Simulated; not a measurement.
# BP, a composed functional: a self-consistent calculation at fixed positions

Program: an electronic-structure code (development build), plane waves with its own PAW datasets. The cell is a slab in vacuum. It was generated, and needn't be a real material.

## Input

Lengths are in Å, energies in eV and positions fractional. Keys for the starting density, mixing and convergence are left out.

```yaml
crystal:
  lattice:
    - [4.666804, 0.0, 0.0]
    - [0.151813, -3.205271, 0.0]
    - [0.0, 0.0, 9.566193]
  atoms:
    - { symbol: B, position: [0.255226, 0.219778, 0.059125] }
    - { symbol: P, position: [0.519944, 0.715272, 0.094337] }
kpoints:
  mp_grid: { grid: [4, 6, 1], shift: [0.5, 0.0, 0.0] }
magnetization:
  spin_polarized: false
scf:
  occupations: { method: fermi_dirac }
  lower_state_search: "off"
hamiltonian:
  pseudopotentials: { kind: paw }
  xc:
    exchange: { pbe: { weight: 1.0, kappa: 1.063, mu: 0.2599 } }
    correlation: lyp
basis:
  ecutwfc: 420
```

## Result

- Free energy: -920.9313 eV per cell, -460.4656 eV per atom (its zero depends on the PAW datasets)
- Energy extrapolated to zero smearing: -920.9143 eV per cell
- Valence electrons: 8
- k-points at the start of the run: 12
- Spin: not polarised

Electrons near each atom are the smooth valence density's integral over a sphere (radii in Å: B 1.15, P 1.39). The spheres may overlap, only waves up to 11 Å⁻¹ are summed, and the values aren't ionic charges.

| Atom | Electrons |
|---|---|
| B 1 | 2.39 |
| P 2 | 4.31 |

Long-wave Fourier components of the smooth valence density, as its integral over the cell times exp(-iG·r), in electrons:

| h k l | d, Å | Re | Im |
|---|---|---|---|
| 0 0 1 | 9.566 | 6.25 | -3.49 |
| 0 0 2 | 4.783 | 2.76 | -4.43 |
| 1 0 0 | 4.662 | -3.35 | -1.73 |
| 1 0 1 | 4.191 | -3.07 | 0.13 |
| 1 0 -1 | 4.191 | -1.97 | -3.16 |
| 1 0 2 | 3.338 | -1.73 | 1.01 |
| 1 0 -2 | 3.338 | -0.05 | -3.00 |
| 0 1 0 | 3.205 | -0.17 | 0.64 |
| 0 0 3 | 3.189 | 0.22 | -3.16 |
| 0 1 1 | 3.039 | 0.42 | 0.46 |
| 0 1 -1 | 3.039 | -0.61 | 0.22 |
| 1 1 0 | 2.701 | -0.83 | -1.36 |
| 0 1 2 | 2.663 | 0.53 | -0.07 |
| 0 1 -2 | 2.663 | -0.47 | -0.32 |

This state isn't known to be the ground state.
